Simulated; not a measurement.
# O6Cr2, PBE: a self-consistent calculation at fixed positions

Program: an electronic-structure code (development build), plane waves with its own PAW datasets. The cell is strained, with displaced atoms. It was generated, and needn't be a real material.

## Input

Lengths are in Å, energies in eV and positions fractional. Keys for the starting density, mixing and convergence are left out.

```yaml
crystal:
  lattice:
    - [2.38017118, 4.31437452, -0.02729892]
    - [2.33316093, -4.28806482, 0.07843604]
    - [-0.06132397, 0.07096364, -5.56979319]
  atoms:
    - { symbol: O, position: [0.13511671, 0.45254607, 0.75943653] }
    - { symbol: O, position: [0.45361844, 0.14135802, 0.24542385] }
    - { symbol: Cr, position: [0.90223094, 0.09675555, 0.74970009] }
    - { symbol: Cr, position: [0.08298164, 0.88867412, 0.2614614] }
    - { symbol: O, position: [0.87958567, 0.89434659, 0.00729156] }
    - { symbol: O, position: [0.88516301, 0.89467339, 0.50294794] }
    - { symbol: O, position: [0.64910215, 0.20742937, 0.76639488] }
    - { symbol: O, position: [0.20976512, 0.66452119, 0.23110369] }
kpoints:
  mp_grid: { grid: [4, 5, 3], shift: [0.5, 0.0, 0.0] }
magnetization:
  spin_polarized: false
scf:
  occupations: { method: fermi_dirac }
  lower_state_search: "off"
hamiltonian:
  pseudopotentials: { kind: paw }
  xc: pbe
basis:
  ecutwfc: 420
```

## Result

- Free energy: -10154.0878 eV per cell, -1269.2610 eV per atom (its zero depends on the PAW datasets)
- Energy extrapolated to zero smearing: -10154.0853 eV per cell
- Valence electrons: 64
- k-points at the start of the run: 30
- Spin: not polarised

Electrons near each atom are the smooth valence density's integral over a sphere (radii in Å: O 0.95, Cr 1.40). The spheres may overlap, only waves up to 11 Å⁻¹ are summed, and the values aren't ionic charges.

| Atom | Electrons |
|---|---|
| O 1 | 5.85 |
| O 2 | 5.69 |
| Cr 3 | 17.44 |
| Cr 4 | 17.23 |
| O 5 | 5.75 |
| O 6 | 5.92 |
| O 7 | 5.64 |
| O 8 | 5.75 |

Long-wave Fourier components of the smooth valence density, as its integral over the cell times exp(-iG·r), in electrons:

| h k l | d, Å | Re | Im |
|---|---|---|---|
| 0 0 1 | 5.567 | 0.87 | -0.11 |
| 1 -1 0 | 4.300 | 3.93 | 0.32 |
| 1 0 0 | 4.153 | 22.5 | 1.65 |
| 0 1 0 | 4.113 | 22.2 | 1.05 |
| 1 -1 1 | 3.445 | -25.7 | 0.73 |
| 1 -1 -1 | 3.362 | 22.6 | 1.09 |
| 0 1 -1 | 3.359 | -19.1 | 2.75 |
| 1 0 -1 | 3.340 | 15.7 | -3.01 |
| 1 0 1 | 3.317 | -17.3 | 3.14 |
| 0 1 1 | 3.260 | 17.0 | -3.89 |
| 0 0 2 | 2.784 | -25.4 | 0.80 |
| 2 -1 0 | 2.462 | 6.85 | 14.2 |
| 1 -2 0 | 2.437 | 6.74 | -12.0 |
| 1 -1 2 | 2.364 | 12.8 | 0.75 |

This state isn't known to be the ground state.
